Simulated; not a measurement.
# Hg2Bi4Se8, r2SCAN: a self-consistent calculation at fixed positions

Program: an electronic-structure code (development build), plane waves with its own PAW datasets. The cell is a known structure type with other elements put in, then strained and with its atoms displaced. It was generated, and needn't be a real material.

## Input

Lengths are in Å, energies in eV and positions fractional. Keys for the starting density, mixing and convergence are left out.

```yaml
crystal:
  lattice:
    - [0.011754, 4.209071, 0.004848]
    - [7.361967, -2.084024, -0.011126]
    - [-0.456273, 2.088494, -12.680379]
  atoms:
    - { symbol: Hg, position: [0.061252, 0.026719, 0.988034] }
    - { symbol: Hg, position: [0.971943, 0.498898, 0.497462] }
    - { symbol: Bi, position: [0.212364, 0.088367, 0.629506] }
    - { symbol: Bi, position: [0.778222, 0.916967, 0.358773] }
    - { symbol: Bi, position: [0.322243, 0.561313, 0.851434] }
    - { symbol: Bi, position: [0.617864, 0.426156, 0.132827] }
    - { symbol: Se, position: [0.688437, 0.295408, 0.940233] }
    - { symbol: Se, position: [0.274401, 0.695709, 0.065458] }
    - { symbol: Se, position: [0.974508, 0.834237, 0.831923] }
    - { symbol: Se, position: [0.002312, 0.168553, 0.181027] }
    - { symbol: Se, position: [0.603896, 0.810894, 0.57686] }
    - { symbol: Se, position: [0.367575, 0.190313, 0.433651] }
    - { symbol: Se, position: [0.860701, 0.363641, 0.683316] }
    - { symbol: Se, position: [0.164728, 0.640362, 0.317227] }
kpoints:
  mp_grid: { grid: [5, 3, 2], shift: [0.5, 0.0, 0.0] }
magnetization:
  spin_polarized: false
scf:
  occupations: { method: fermi_dirac }
  lower_state_search: "off"
hamiltonian:
  pseudopotentials: { kind: paw }
  xc: r2scan
basis:
  ecutwfc: 500
```

## Result

- Free energy: -121129.4842 eV per cell, -8652.1060 eV per atom (its zero depends on the PAW datasets)
- Energy extrapolated to zero smearing: -121129.4836 eV per cell
- Valence electrons: 228
- k-points at the start of the run: 16
- Spin: not polarised

Electrons near each atom are the smooth valence density's integral over a sphere (radii in Å: Hg 1.40, Bi 1.40, Se 1.40). The spheres may overlap, only waves up to 11 Å⁻¹ are summed, and the values aren't ionic charges.

| Atom | Electrons |
|---|---|
| Hg 1 | 18.60 |
| Hg 2 | 18.54 |
| Bi 3 | 12.68 |
| Bi 4 | 12.57 |
| Bi 5 | 12.58 |
| Bi 6 | 12.69 |
| Se 7 | 15.06 |
| Se 8 | 14.93 |
| Se 9 | 15.08 |
| Se 10 | 15.03 |
| Se 11 | 14.94 |
| Se 12 | 15.02 |
| Se 13 | 15.00 |
| Se 14 | 14.99 |

Long-wave Fourier components of the smooth valence density, as its integral over the cell times exp(-iG·r), in electrons:

| h k l | d, Å | Re | Im |
|---|---|---|---|
| 0 0 1 | 12.683 | 1.43 | 1.19 |
| 0 1 0 | 7.363 | -4.19 | -4.63 |
| 0 1 -1 | 6.468 | 4.16 | -2.84 |
| 0 0 2 | 6.342 | 29.5 | 1.90 |
| 0 1 1 | 6.273 | 1.41 | -2.06 |
| 0 1 -2 | 4.891 | 21.9 | -8.04 |
| 0 1 2 | 4.724 | -11.0 | -1.73 |
| 0 0 3 | 4.228 | 2.17 | 4.89 |
| 1 0 0 | 4.010 | 35.6 | -6.93 |
| 1 -1 1 | 3.995 | 24.5 | -3.55 |
| 1 0 1 | 3.995 | -5.25 | -4.20 |
| 1 -1 0 | 3.986 | -5.25 | -2.68 |
| 0 1 -3 | 3.724 | 25.9 | -10.9 |
| 0 2 0 | 3.682 | -4.63 | -4.50 |

This state isn't known to be the ground state.
